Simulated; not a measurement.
# Mn2Ge2O6, PBE: a self-consistent calculation at fixed positions

Program: an electronic-structure code (development build), plane waves with its own PAW datasets. The cell is strained, with displaced atoms. It was generated, and needn't be a real material.

## Input

Lengths are in Å, energies in eV and positions fractional. Keys for the starting density, mixing and convergence are left out.

```yaml
crystal:
  lattice:
    - [5.07676, 0.030551, 0.043691]
    - [-2.511922, 4.387687, -0.219766]
    - [-2.487961, 1.234783, 4.817235]
  atoms:
    - { symbol: Mn, position: [0.361201, 0.639553, 0.08638] }
    - { symbol: Mn, position: [0.641076, 0.373073, 0.904733] }
    - { symbol: Ge, position: [0.148702, 0.8437, 0.467134] }
    - { symbol: Ge, position: [0.843206, 0.166439, 0.527498] }
    - { symbol: O, position: [0.564045, 0.797035, 0.71731] }
    - { symbol: O, position: [0.208858, 0.038407, 0.735862] }
    - { symbol: O, position: [0.942078, 0.430166, 0.714077] }
    - { symbol: O, position: [0.437184, 0.206986, 0.274998] }
    - { symbol: O, position: [0.789553, 0.957006, 0.271602] }
    - { symbol: O, position: [0.047139, 0.560133, 0.280719] }
kpoints:
  mp_grid: { grid: [4, 4, 4], shift: [0.5, 0.0, 0.0] }
magnetization:
  spin_polarized: false
scf:
  occupations: { method: fermi_dirac }
  lower_state_search: "off"
hamiltonian:
  pseudopotentials: { kind: paw }
  xc: pbe
basis:
  ecutwfc: 420
```

## Result

- Free energy: -19787.0370 eV per cell, -1978.7037 eV per atom (its zero depends on the PAW datasets)
- Energy extrapolated to zero smearing: -19786.8337 eV per cell
- Valence electrons: 94
- k-points at the start of the run: 32
- Spin: not polarised

Electrons near each atom are the smooth valence density's integral over a sphere (radii in Å: Mn 1.40, Ge 1.40, O 0.95). The spheres may overlap, only waves up to 11 Å⁻¹ are summed, and the values aren't ionic charges.

| Atom | Electrons |
|---|---|
| Mn 1 | 14.22 |
| Mn 2 | 14.24 |
| Ge 3 | 14.05 |
| Ge 4 | 14.28 |
| O 5 | 5.66 |
| O 6 | 5.69 |
| O 7 | 5.78 |
| O 8 | 5.66 |
| O 9 | 5.71 |
| O 10 | 5.73 |

Long-wave Fourier components of the smooth valence density, as its integral over the cell times exp(-iG·r), in electrons:

| h k l | d, Å | Re | Im |
|---|---|---|---|
| 0 0 1 | 4.890 | -6.87 | 0.16 |
| 0 1 0 | 4.312 | -1.12 | 0.09 |
| 1 0 0 | 4.198 | 0.04 | 0.81 |
| 1 -1 -1 | 4.121 | -0.23 | 0.10 |
| 1 -1 0 | 3.857 | -15.7 | -0.66 |
| 1 0 -1 | 3.836 | -14.7 | -0.40 |
| 0 1 1 | 3.627 | -13.8 | 0.29 |
| 0 1 -1 | 2.947 | -29.5 | 1.53 |
| 1 0 1 | 2.782 | -30.1 | -1.35 |
| 1 -1 -2 | 2.730 | -30.2 | -0.02 |
| 1 1 0 | 2.550 | 25.1 | -1.29 |
| 2 -1 -1 | 2.538 | 24.6 | 1.11 |
| 1 -2 -1 | 2.521 | 24.2 | 2.29 |
| 1 -1 1 | 2.506 | 10.8 | 0.28 |

This state isn't known to be the ground state.
